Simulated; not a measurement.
# SbSr2O5Dy, r2SCAN: a self-consistent calculation at fixed positions

Program: an electronic-structure code (development build), plane waves with its own PAW datasets. The cell is a crystal's, with a point defect. It was generated, and needn't be a real material.

## Input

Lengths are in Å, energies in eV and positions fractional. Keys for the starting density, mixing and convergence are left out.

```yaml
crystal:
  lattice:
    - [2.5e-05, 4.143287, 4.143095]
    - [4.145036, 0.000681, 4.142439]
    - [4.145244, 4.142838, 0.000473]
  atoms:
    - { symbol: Sb, position: [0.999764, 0.010446, 0.993338] }
    - { symbol: Sr, position: [0.236489, 0.250704, 0.258451] }
    - { symbol: Sr, position: [0.750895, 0.749276, 0.749901] }
    - { symbol: O, position: [0.768249, 0.238064, 0.240852] }
    - { symbol: O, position: [0.225309, 0.760513, 0.251309] }
    - { symbol: O, position: [0.771419, 0.232547, 0.763564] }
    - { symbol: O, position: [0.24869, 0.226544, 0.765922] }
    - { symbol: O, position: [0.762533, 0.767331, 0.241916] }
    - { symbol: Dy, position: [0.492196, 0.527698, 0.488316] }
kpoints:
  mp_grid: { grid: [4, 4, 4], shift: [0.0, 0.0, 0.0] }
magnetization:
  spin_polarized: false
scf:
  occupations: { method: fermi_dirac }
  lower_state_search: standard
hamiltonian:
  pseudopotentials: { kind: paw }
  xc: r2scan
basis:
  ecutwfc: 500
```

## Result

- Free energy: -27075.3932 eV per cell, -3008.3770 eV per atom (its zero depends on the PAW datasets)
- Energy extrapolated to zero smearing: -27075.2622 eV per cell
- Valence electrons: 85
- k-points at the start of the run: 36
- Spin: not polarised

Electrons near each atom are the smooth valence density's integral over a sphere (radii in Å: Sb 1.40, Sr 1.40, O 0.95, Dy 1.40). The spheres may overlap, only waves up to 11 Å⁻¹ are summed, and the values aren't ionic charges.

| Atom | Electrons |
|---|---|
| Sb 1 | 14.03 |
| Sr 2 | 7.96 |
| Sr 3 | 7.96 |
| O 4 | 5.76 |
| O 5 | 5.78 |
| O 6 | 5.79 |
| O 7 | 5.77 |
| O 8 | 5.78 |
| Dy 9 | 18.18 |

Long-wave Fourier components of the smooth valence density, as its integral over the cell times exp(-iG·r), in electrons:

| h k l | d, Å | Re | Im |
|---|---|---|---|
| 1 1 1 | 4.785 | -2.48 | -4.87 |
| 1 0 0 | 4.785 | -1.16 | 4.59 |
| 0 0 1 | 4.784 | -3.29 | -6.07 |
| 0 1 0 | 4.784 | -1.57 | -3.30 |
| 0 1 1 | 4.145 | 29.2 | -2.31 |
| 1 0 1 | 4.143 | 18.9 | 1.58 |
| 1 1 0 | 4.143 | 18.9 | -2.78 |
| 1 1 2 | 2.930 | 25.4 | 0.10 |
| 1 0 -1 | 2.930 | 25.3 | 1.18 |
| 1 -1 0 | 2.930 | 25.3 | 4.01 |
| 1 2 1 | 2.930 | 25.2 | -3.44 |
| 2 1 1 | 2.930 | 16.9 | 0.55 |
| 0 1 -1 | 2.929 | 16.4 | -4.67 |
| 1 2 2 | 2.499 | -2.67 | 5.26 |

This state isn't known to be the ground state.
